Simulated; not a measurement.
# BaMoP2O8, RPBE: a self-consistent calculation at fixed positions

Program: an electronic-structure code (development build), plane waves with its own PAW datasets. The cell is a slab in vacuum. It was generated, and needn't be a real material.

## Input

Lengths are in Å, energies in eV and positions fractional. Keys for the starting density, mixing and convergence are left out.

```yaml
crystal:
  lattice:
    - [5.301095, 0.0, 0.0]
    - [2.657828, 8.565792, 0.0]
    - [0.0, 0.0, 20.30281303]
  atoms:
    - { symbol: Ba, position: [0.648154, 0.828464, 0.5599718] }
    - { symbol: Mo, position: [0.852711, 0.428269, 0.46557964] }
    - { symbol: P, position: [0.262976, 0.551664, 0.56145326] }
    - { symbol: P, position: [0.002983, 0.099625, 0.57617796] }
    - { symbol: O, position: [0.532582, 0.580828, 0.52003292] }
    - { symbol: O, position: [0.703724, 0.292888, 0.4186612] }
    - { symbol: O, position: [0.21776, 0.316324, 0.42101863] }
    - { symbol: O, position: [0.06583, 0.554159, 0.51600525] }
    - { symbol: O, position: [0.337277, 0.351898, 0.5813388] }
    - { symbol: O, position: [0.929348, 0.278261, 0.55357566] }
    - { symbol: O, position: [0.681756, 0.873655, 0.4300835] }
    - { symbol: O, position: [0.012066, 0.018164, 0.51329235] }
kpoints:
  mp_grid: { grid: [4, 2, 1], shift: [0.0, 0.5, 0.0] }
magnetization:
  spin_polarized: false
scf:
  occupations: { method: fermi_dirac }
  lower_state_search: "off"
hamiltonian:
  pseudopotentials: { kind: paw }
  xc: rpbe
efield:
  axis: 3
  dipole_correction: true
basis:
  ecutwfc: 420
```

## Result

- Free energy: -16984.5166 eV per cell, -1415.3764 eV per atom (its zero depends on the PAW datasets)
- Energy extrapolated to zero smearing: -16984.2904 eV per cell
- Valence electrons: 82
- k-points at the start of the run: 4
- Spin: not polarised

Electrons near each atom are the smooth valence density's integral over a sphere (radii in Å: Ba 1.40, Mo 1.40, P 1.39, O 0.95). The spheres may overlap, only waves up to 11 Å⁻¹ are summed, and the values aren't ionic charges.

| Atom | Electrons |
|---|---|
| Ba 1 | 7.33 |
| Mo 2 | 12.50 |
| P 3 | 7.50 |
| P 4 | 6.91 |
| O 5 | 5.72 |
| O 6 | 5.40 |
| O 7 | 5.30 |
| O 8 | 6.09 |
| O 9 | 5.52 |
| O 10 | 5.73 |
| O 11 | 5.22 |
| O 12 | 5.83 |

Long-wave Fourier components of the smooth valence density, as its integral over the cell times exp(-iG·r), in electrons:

| h k l | d, Å | Re | Im |
|---|---|---|---|
| 0 0 1 | 20.303 | -75.7 | 2.93 |
| 0 0 2 | 10.151 | 58.9 | -5.05 |
| 0 1 0 | 8.566 | -17.1 | -12.6 |
| 0 1 1 | 7.892 | 13.5 | 11.8 |
| 0 1 -1 | 7.892 | 19.2 | 9.89 |
| 0 0 3 | 6.768 | -36.4 | 6.06 |
| 0 1 2 | 6.547 | -9.37 | -7.81 |
| 0 1 -2 | 6.547 | -19.4 | -4.48 |
| 0 1 3 | 5.310 | 5.42 | 2.07 |
| 0 1 -3 | 5.310 | 17.5 | -2.06 |
| 0 0 4 | 5.076 | 14.2 | -6.23 |
| 1 1 0 | 5.065 | -4.39 | -8.07 |
| 1 0 0 | 5.063 | 10.1 | 11.1 |
| 1 1 1 | 4.915 | 2.36 | 10.4 |

This state isn't known to be the ground state.
